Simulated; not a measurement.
# Tb3In3Rh3, PBE +U: a self-consistent calculation at fixed positions

Program: an electronic-structure code (development build), plane waves with its own PAW datasets. The cell matches entry 1534765 of the Crystallography Open Database, at 1.020 times its volume per atom.

## Input

Lengths are in Å, energies in eV and positions fractional. Keys for the starting density, mixing and convergence are left out.

```yaml
crystal:
  lattice:
    - [7.53003709, 0.0, 0.0]
    - [-3.76501854, 6.52120339, 0.0]
    - [0.0, 0.0, 3.93011561]
  atoms:
    - { symbol: Tb, position: [0.59278, 0.0, 0.5], spin: 6.0 }
    - { symbol: Tb, position: [0.40722, 0.40722, 0.5], spin: 6.0 }
    - { symbol: Tb, position: [0.0, 0.59278, 0.5], spin: 6.0 }
    - { symbol: In, position: [0.2555, 0.0, 0.0] }
    - { symbol: In, position: [0.7445, 0.7445, 0.0] }
    - { symbol: In, position: [0.0, 0.2555, 0.0] }
    - { symbol: Rh, position: [0.0, 0.0, 0.5], spin: 1.0 }
    - { symbol: Rh, position: [0.3333, 0.6667, 0.0], spin: 1.0 }
    - { symbol: Rh, position: [0.6667, 0.3333, 0.0], spin: 1.0 }
kpoints:
  mp_grid: { grid: [3, 3, 5], shift: [0.0, 0.0, 0.0] }
magnetization:
  spin_polarized: true
scf:
  occupations: { method: gaussian, width: 0.0174 }
hamiltonian:
  pseudopotentials: { kind: paw }
  xc: pbe
  hubbard:
    projectors: all-electron-ortho-atomic
    sites:
      - { species: Rh, l: d, u_eff: 2.41 }
      - { species: Tb, l: f, u_eff: 6.87 }
basis:
  ecutwfc: 420
```

## Result

- Free energy: -65834.1172 eV per cell, -7314.9019 eV per atom (its zero depends on the PAW datasets)
- Energy extrapolated to zero smearing: -65834.1164 eV per cell
- Valence electrons: 147
- k-points at the start of the run: 12
- Spin: collinear
- Total spin moment of the cell: about 19.3 μB

Electrons near each atom are the smooth valence density's integral over a sphere (radii in Å: Tb 1.40, In 1.40, Rh 1.40). The spheres may overlap, only waves up to 11 Å⁻¹ are summed, and the values aren't ionic charges. The spin moments are the program's own, from other spheres that don't overlap.

| Atom | Electrons | Spin moment, μB |
|---|---|---|
| Tb 1 | 16.69 | 6.13 |
| Tb 2 | 16.69 | 6.13 |
| Tb 3 | 16.69 | 6.13 |
| In 4 | 11.61 | 0.03 |
| In 5 | 11.61 | 0.03 |
| In 6 | 11.61 | 0.03 |
| Rh 7 | 16.42 | 0.07 |
| Rh 8 | 16.35 | -0.04 |
| Rh 9 | 16.35 | -0.04 |

Long-wave Fourier components of the smooth valence density, as its integral over the cell times exp(-iG·r), in electrons:

| h k l | d, Å | Re | Im |
|---|---|---|---|
| 1 -1 0 | 6.521 | -0.57 | 0.00 |
| 0 1 0 | 6.521 | -0.56 | 0.00 |
| 1 0 0 | 6.521 | -0.56 | 0.00 |
| 0 0 1 | 3.930 | -0.35 | 0.00 |
| 1 -2 0 | 3.765 | 11.3 | 8.40 |
| 2 -1 0 | 3.765 | 11.3 | -8.40 |
| 1 1 0 | 3.765 | 11.3 | 8.40 |
| 1 -1 1 | 3.366 | -7.63 | 0.00 |
| 1 -1 -1 | 3.366 | -7.63 | 0.00 |
| 0 1 1 | 3.366 | -7.61 | 0.00 |
| 0 1 -1 | 3.366 | -7.61 | 0.00 |
| 1 0 1 | 3.366 | -7.61 | 0.00 |
| 1 0 -1 | 3.366 | -7.61 | 0.00 |
| 2 -2 0 | 3.261 | 13.7 | 0.00 |

This state isn't known to be the ground state. An open f shell has many self-consistent states, and a run often ends in a higher one.
